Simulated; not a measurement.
# Ru2O8Mn6, PBE: a self-consistent calculation at fixed positions

Program: an electronic-structure code (development build), plane waves with its own PAW datasets. The cell is a known structure type with other elements put in, then strained and with its atoms displaced. It was generated, and needn't be a real material.

## Input

Lengths are in Å, energies in eV and positions fractional. Keys for the starting density, mixing and convergence are left out.

```yaml
crystal:
  lattice:
    - [5.414693, -0.038449, -0.036289]
    - [-0.044086, 5.872239, -0.015338]
    - [-1.889612, 0.000608, 4.83142]
  atoms:
    - { symbol: Ru, position: [0.251288, 0.866311, 0.985496] }
    - { symbol: Ru, position: [0.778971, 0.123943, 0.012603] }
    - { symbol: O, position: [0.002638, 0.637741, 0.735481] }
    - { symbol: O, position: [0.481356, 0.64123, 0.236974] }
    - { symbol: O, position: [0.976608, 0.378999, 0.269043] }
    - { symbol: O, position: [0.523804, 0.376383, 0.750985] }
    - { symbol: O, position: [0.50005, 0.119173, 0.216931] }
    - { symbol: O, position: [0.984421, 0.107276, 0.750859] }
    - { symbol: O, position: [0.499136, 0.8854, 0.775645] }
    - { symbol: O, position: [0.017983, 0.901255, 0.225737] }
    - { symbol: Mn, position: [0.741777, 0.568285, 0.990456] }
    - { symbol: Mn, position: [0.260934, 0.411727, 0.987117] }
    - { symbol: Mn, position: [0.727497, 0.82824, 0.482835] }
    - { symbol: Mn, position: [0.245169, 0.169154, 0.485712] }
    - { symbol: Mn, position: [0.752797, 0.473467, 0.501507] }
    - { symbol: Mn, position: [0.232416, 0.53974, 0.483186] }
kpoints:
  mp_grid: { grid: [4, 3, 4], shift: [0.5, 0.5, 0.0] }
magnetization:
  spin_polarized: false
scf:
  occupations: { method: fermi_dirac }
  lower_state_search: "off"
hamiltonian:
  pseudopotentials: { kind: paw }
  xc: pbe
basis:
  ecutwfc: 420
```

## Result

- Free energy: -39671.8469 eV per cell, -2479.4904 eV per atom (its zero depends on the PAW datasets)
- Energy extrapolated to zero smearing: -39671.3653 eV per cell
- Valence electrons: 170
- k-points at the start of the run: 24
- Spin: not polarised

Electrons near each atom are the smooth valence density's integral over a sphere (radii in Å: Ru 1.40, O 0.95, Mn 1.40). The spheres may overlap, only waves up to 11 Å⁻¹ are summed, and the values aren't ionic charges.

| Atom | Electrons |
|---|---|
| Ru 1 | 15.79 |
| Ru 2 | 15.73 |
| O 3 | 5.88 |
| O 4 | 5.88 |
| O 5 | 5.93 |
| O 6 | 5.83 |
| O 7 | 5.64 |
| O 8 | 5.65 |
| O 9 | 5.65 |
| O 10 | 5.71 |
| Mn 11 | 15.38 |
| Mn 12 | 14.84 |
| Mn 13 | 15.28 |
| Mn 14 | 14.93 |
| Mn 15 | 15.88 |
| Mn 16 | 15.71 |

Long-wave Fourier components of the smooth valence density, as its integral over the cell times exp(-iG·r), in electrons:

| h k l | d, Å | Re | Im |
|---|---|---|---|
| 0 1 0 | 5.872 | -15.9 | 0.73 |
| 1 0 0 | 5.029 | 0.91 | 0.50 |
| 0 0 1 | 4.819 | 2.43 | -1.64 |
| 1 0 -1 | 4.384 | -1.75 | -0.24 |
| 1 -1 0 | 3.849 | 9.11 | 1.42 |
| 1 1 0 | 3.791 | -7.25 | -4.49 |
| 0 1 -1 | 3.735 | 10.3 | 0.23 |
| 0 1 1 | 3.715 | 8.05 | -2.66 |
| 1 -1 -1 | 3.528 | -19.3 | -0.20 |
| 1 1 -1 | 3.498 | 24.8 | -0.64 |
| 1 0 1 | 2.972 | -2.59 | -0.45 |
| 0 2 0 | 2.936 | 20.0 | -0.38 |
| 2 0 -1 | 2.672 | 2.51 | 6.86 |
| 1 -1 1 | 2.665 | -9.03 | -0.43 |

This state isn't known to be the ground state.
